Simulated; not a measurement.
# Mg4Tl4, PBE: a self-consistent calculation at fixed positions

Program: an electronic-structure code (development build), plane waves with its own PAW datasets. The cell is a known structure type with other elements put in, at an estimated volume. It was generated, and needn't be a real material.

## Input

Lengths are in Å, energies in eV and positions fractional. Keys for the starting density, mixing and convergence are left out.

```yaml
crystal:
  lattice:
    - [5.418978, 0.0, 0.0]
    - [0.0, 6.373424, 0.0]
    - [0.0, 0.0, 5.426085]
  atoms:
    - { symbol: Mg, position: [0.25, 0.86, 0.67] }
    - { symbol: Mg, position: [0.75, 0.86, 0.33] }
    - { symbol: Tl, position: [0.25, 0.4877, 0.7348] }
    - { symbol: Tl, position: [0.75, 0.4877, 0.2652] }
    - { symbol: Tl, position: [0.25, 0.0, 0.2425] }
    - { symbol: Tl, position: [0.75, 0.0, 0.7575] }
    - { symbol: Mg, position: [0.25, 0.52, 0.2] }
    - { symbol: Mg, position: [0.75, 0.52, 0.8] }
kpoints:
  mp_grid: { grid: [4, 3, 4], shift: [0.0, 0.0, 0.0] }
magnetization:
  spin_polarized: false
scf:
  occupations: { method: fermi_dirac }
  lower_state_search: "off"
hamiltonian:
  pseudopotentials: { kind: paw }
  xc: pbe
basis:
  ecutwfc: 420
```

## Result

- Free energy: -53467.3588 eV per cell, -6683.4198 eV per atom (its zero depends on the PAW datasets)
- Energy extrapolated to zero smearing: -53467.2688 eV per cell
- Valence electrons: 92
- k-points at the start of the run: 18
- Spin: not polarised

Electrons near each atom are the smooth valence density's integral over a sphere (radii in Å: Mg 1.40, Tl 1.40). The spheres may overlap, only waves up to 11 Å⁻¹ are summed, and the values aren't ionic charges.

| Atom | Electrons |
|---|---|
| Mg 1 | 9.26 |
| Mg 2 | 9.26 |
| Tl 3 | 11.55 |
| Tl 4 | 11.55 |
| Tl 5 | 11.39 |
| Tl 6 | 11.39 |
| Mg 7 | 9.10 |
| Mg 8 | 9.10 |

Long-wave Fourier components of the smooth valence density, as its integral over the cell times exp(-iG·r), in electrons:

| h k l | d, Å | Re | Im |
|---|---|---|---|
| 0 1 0 | 6.373 | -6.35 | 14.4 |
| 0 0 1 | 5.426 | -4.03 | 0.00 |
| 0 1 1 | 4.132 | -7.32 | -5.26 |
| 0 1 -1 | 4.132 | -7.32 | -5.26 |
| 1 0 1 | 3.834 | -1.20 | 0.00 |
| 1 0 -1 | 3.834 | 1.20 | 0.00 |
| 1 1 1 | 3.286 | -8.06 | 7.03 |
| 1 1 -1 | 3.286 | 8.06 | -7.03 |
| 1 -1 1 | 3.286 | -8.06 | -7.03 |
| 1 -1 -1 | 3.286 | 8.06 | 7.03 |
| 0 2 0 | 3.187 | 40.4 | 12.8 |
| 0 2 1 | 2.748 | 4.71 | -7.66 |
| 0 2 -1 | 2.748 | 4.71 | -7.66 |
| 0 0 2 | 2.713 | -42.0 | 0.00 |

This state isn't known to be the ground state.
